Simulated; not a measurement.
# F11NaZr2Cu, a composed functional: a self-consistent calculation at fixed positions

Program: an electronic-structure code (development build), plane waves with its own PAW datasets. The cell is a known structure type with other elements put in, at an estimated volume. It was generated, and needn't be a real material.

## Input

Lengths are in Å, energies in eV and positions fractional. Keys for the starting density, mixing and convergence are left out.

```yaml
crystal:
  lattice:
    - [7.641632, 0.0, 0.0]
    - [-0.643036, 5.540648, 0.0]
    - [-2.099037, -1.843611, 4.976445]
  atoms:
    - { symbol: F, position: [0.3462, 0.7313, 0.6012] }
    - { symbol: F, position: [0.6538, 0.2687, 0.3988] }
    - { symbol: F, position: [0.0108, 0.3366, 0.3448] }
    - { symbol: F, position: [0.9892, 0.6634, 0.6552] }
    - { symbol: Na, position: [0.0, 0.0, 0.0] }
    - { symbol: F, position: [0.5, 0.5, 0.0] }
    - { symbol: F, position: [0.3136, 0.222, 0.519] }
    - { symbol: F, position: [0.6864, 0.778, 0.481] }
    - { symbol: Zr, position: [0.2311, 0.5042, 0.7359] }
    - { symbol: Zr, position: [0.7689, 0.4958, 0.2641] }
    - { symbol: F, position: [0.1106, 0.2627, 0.8416] }
    - { symbol: F, position: [0.8894, 0.7373, 0.1584] }
    - { symbol: F, position: [0.7144, 0.204, 0.9431] }
    - { symbol: F, position: [0.2856, 0.796, 0.0569] }
    - { symbol: Cu, position: [0.5, 0.0, 0.5] }
kpoints:
  mp_grid: { grid: [3, 4, 4], shift: [0.0, 0.0, 0.5] }
magnetization:
  spin_polarized: false
scf:
  occupations: { method: gaussian, width: 0.026 }
  lower_state_search: "off"
hamiltonian:
  pseudopotentials: { kind: paw }
  xc: { exchange: { slater: 0.62, b88: 0.38 }, correlation: lda }
basis:
  ecutwfc: 420
```

## Result

- Free energy: -25211.0006 eV per cell, -1680.7334 eV per atom (its zero depends on the PAW datasets)
- Energy extrapolated to zero smearing: -25210.9942 eV per cell
- Valence electrons: 129
- k-points at the start of the run: 24
- Spin: not polarised

Electrons near each atom are the smooth valence density's integral over a sphere (radii in Å: F 0.96, Na 1.40, Zr 1.40, Cu 1.40). The spheres may overlap, only waves up to 11 Å⁻¹ are summed, and the values aren't ionic charges.

| Atom | Electrons |
|---|---|
| F 1 | 6.75 |
| F 2 | 6.75 |
| F 3 | 6.79 |
| F 4 | 6.79 |
| Na 5 | 8.43 |
| F 6 | 6.79 |
| F 7 | 6.73 |
| F 8 | 6.73 |
| Zr 9 | 10.84 |
| Zr 10 | 10.84 |
| F 11 | 6.77 |
| F 12 | 6.77 |
| F 13 | 6.74 |
| F 14 | 6.74 |
| Cu 15 | 18.18 |

Long-wave Fourier components of the smooth valence density, as its integral over the cell times exp(-iG·r), in electrons:

| h k l | d, Å | Re | Im |
|---|---|---|---|
| 1 0 0 | 6.892 | -5.88 | 0.00 |
| 1 0 -1 | 5.199 | -2.60 | 0.00 |
| 0 1 0 | 5.196 | -2.73 | 0.00 |
| 0 0 1 | 4.976 | -15.3 | 0.00 |
| 1 -1 0 | 4.741 | -15.0 | 0.00 |
| 0 1 -1 | 4.448 | -7.67 | 0.00 |
| 1 1 -1 | 4.056 | 57.0 | 0.00 |
| 1 1 0 | 3.734 | -9.57 | 0.00 |
| 2 0 -1 | 3.634 | -11.0 | 0.00 |
| 1 -1 1 | 3.483 | 4.52 | 0.00 |
| 2 0 0 | 3.446 | 5.93 | 0.00 |
| 1 0 1 | 3.412 | 43.5 | 0.00 |
| 1 -1 -1 | 3.385 | 37.5 | 0.00 |
| 2 -1 0 | 3.261 | 38.2 | 0.00 |

This state isn't known to be the ground state.
